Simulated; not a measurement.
# Se4Cm2, PBE: a self-consistent calculation at fixed positions

Program: an electronic-structure code (development build), plane waves with its own PAW datasets. The cell matches entry 9008340 of the Crystallography Open Database, at 1.012 times its volume per atom.

## Input

Lengths are in Å, energies in eV and positions fractional. Keys for the starting density, mixing and convergence are left out.

```yaml
crystal:
  lattice:
    - [4.11195, 0.0, 0.0]
    - [0.0, 4.11195, 0.0]
    - [0.0, 0.0, 8.401589]
  atoms:
    - { symbol: Se, position: [0.0, 0.0, 0.0] }
    - { symbol: Se, position: [0.5, 0.5, 0.0] }
    - { symbol: Se, position: [0.5, 0.0, 0.63] }
    - { symbol: Se, position: [0.0, 0.5, 0.37] }
    - { symbol: Cm, position: [0.5, 0.0, 0.27] }
    - { symbol: Cm, position: [0.0, 0.5, 0.73] }
kpoints:
  mp_grid: { grid: [5, 5, 2], shift: [0.5, 0.5, 0.0] }
magnetization:
  spin_polarized: false
scf:
  occupations: { method: fermi_dirac }
  lower_state_search: "off"
hamiltonian:
  pseudopotentials: { kind: paw }
  xc: pbe
basis:
  ecutwfc: 420
```

## Result

- Free energy: -54264.3706 eV per cell, -9044.0618 eV per atom (its zero depends on the PAW datasets)
- Energy extrapolated to zero smearing: -54263.7199 eV per cell
- Valence electrons: 100
- k-points at the start of the run: 12
- Spin: not polarised

Electrons near each atom are the smooth valence density's integral over a sphere (radii in Å: Se 1.40, Cm 1.40). The spheres may overlap, only waves up to 11 Å⁻¹ are summed, and the values aren't ionic charges.

| Atom | Electrons |
|---|---|
| Se 1 | 14.93 |
| Se 2 | 14.93 |
| Se 3 | 15.03 |
| Se 4 | 15.03 |
| Cm 5 | 15.44 |
| Cm 6 | 15.44 |

Long-wave Fourier components of the smooth valence density, as its integral over the cell times exp(-iG·r), in electrons:

| h k l | d, Å | Re | Im |
|---|---|---|---|
| 0 0 1 | 8.402 | 5.38 | 0.00 |
| 0 0 2 | 4.201 | -0.32 | 0.00 |
| 0 1 1 | 3.693 | 0.00 | -5.00 |
| 0 1 -1 | 3.693 | 0.00 | 5.00 |
| 1 0 1 | 3.693 | 0.00 | 5.00 |
| 1 0 -1 | 3.693 | 0.00 | -5.00 |
| 0 1 2 | 2.938 | 0.00 | -16.9 |
| 0 1 -2 | 2.938 | 0.00 | 16.9 |
| 1 0 2 | 2.938 | 0.00 | 16.9 |
| 1 0 -2 | 2.938 | 0.00 | -16.9 |
| 1 1 0 | 2.908 | -18.7 | 0.00 |
| 1 -1 0 | 2.908 | -18.7 | 0.00 |
| 0 0 3 | 2.800 | 43.1 | 0.00 |
| 1 1 1 | 2.748 | 36.7 | 0.00 |

This state isn't known to be the ground state.
